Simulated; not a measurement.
# SmRbO2, r2SCAN +U with spin-orbit coupling: a self-consistent calculation at fixed positions

Program: an electronic-structure code (development build), plane waves with its own PAW datasets. The cell is a known structure type with other elements put in, at an estimated volume. It was generated, and needn't be a real material.

## Input

Lengths are in Å, energies in eV and positions fractional. Keys for the starting density, mixing and convergence are left out.

```yaml
crystal:
  lattice:
    - [1.810466, 3.135818, 0.0]
    - [-1.810466, 3.135818, 0.0]
    - [0.0, -2.090546, 6.496049]
  atoms:
    - { symbol: Sm, position: [0.5, 0.5, 0.5], spin: 5, spin_axis: [0.0, -0.30635, 0.95192] }
    - { symbol: Rb, position: [0.0, 0.0, 0.0] }
    - { symbol: O, position: [0.22, 0.22, 0.66] }
    - { symbol: O, position: [0.78, 0.78, 0.34] }
kpoints:
  mp_grid: { grid: [6, 6, 3], shift: [0.5, 0.5, 0.0] }
magnetization:
  noncollinear: true
  spin_orbit: true
scf:
  occupations: { method: fermi_dirac, width: 0.0159 }
hamiltonian:
  pseudopotentials: { kind: paw_fr }
  xc: r2scan
  hubbard:
    projectors: all-electron-ortho-atomic
    sites: [{ species: Sm, l: f, u_eff: 3.74 }]
basis:
  ecutwfc: 500
```

## Result

- Free energy: -12657.0200 eV per cell, -3164.2550 eV per atom (its zero depends on the PAW datasets)
- Energy extrapolated to zero smearing: -12657.0200 eV per cell
- Valence electrons: 37
- k-points at the start of the run: 33
- Spin: spinor wavefunctions
- Total spin moment of the cell: about (0.0, -1.5, 4.7) μB

Electrons near each atom are the smooth valence density's integral over a sphere (radii in Å: Sm 1.40, Rb 1.40, O 0.95). The spheres may overlap, only waves up to 11 Å⁻¹ are summed, and the values aren't ionic charges. The spin moments are the program's own, under a smooth weight round each atom that overlaps its neighbours', so an atom can show some of a neighbour's spin and they needn't add up to the total.

| Atom | Electrons | Spin moment (x, y, z), μB |
|---|---|---|
| Sm 1 | 13.74 | 0.00, -1.46, 4.55 |
| Rb 2 | 7.49 | 0.00, 0.00, 0.00 |
| O 3 | 5.70 | 0.00, -0.02, 0.06 |
| O 4 | 5.70 | 0.00, -0.02, 0.06 |

Eigenvalues of the Hubbard occupation matrices (spin and orbital together):

- Sm 1 4f: 0.00 0.01 0.01 0.01 0.01 0.01 0.03 0.03 0.06 1.00 1.00 1.00 1.00 1.00

Long-wave Fourier components of the smooth valence density, as the integral over the cell of the density times exp(-iG·r), in electrons:

| h k l | d, Å | Re | Im |
|---|---|---|---|
| 0 0 1 | 6.496 | -12.5 | 0.00 |
| 0 0 2 | 3.248 | 9.65 | 0.00 |
| 0 1 0 | 3.096 | -2.75 | 0.00 |
| 1 0 0 | 3.096 | -2.75 | 0.00 |
| 1 1 -1 | 3.096 | -2.74 | 0.00 |
| 0 1 -1 | 2.985 | 4.16 | 0.00 |
| 1 0 -1 | 2.985 | 4.16 | 0.00 |
| 1 1 0 | 2.985 | 4.16 | 0.00 |
| 0 1 1 | 2.637 | 17.2 | 0.00 |
| 1 0 1 | 2.637 | 17.2 | 0.00 |
| 1 1 -2 | 2.637 | 17.2 | 0.00 |
| 0 1 -2 | 2.443 | 2.35 | 0.00 |
| 1 0 -2 | 2.443 | 2.35 | 0.00 |
| 1 1 1 | 2.443 | 2.33 | 0.00 |

This state isn't known to be the ground state. An open f shell has many self-consistent states, and a run often ends in a higher one.
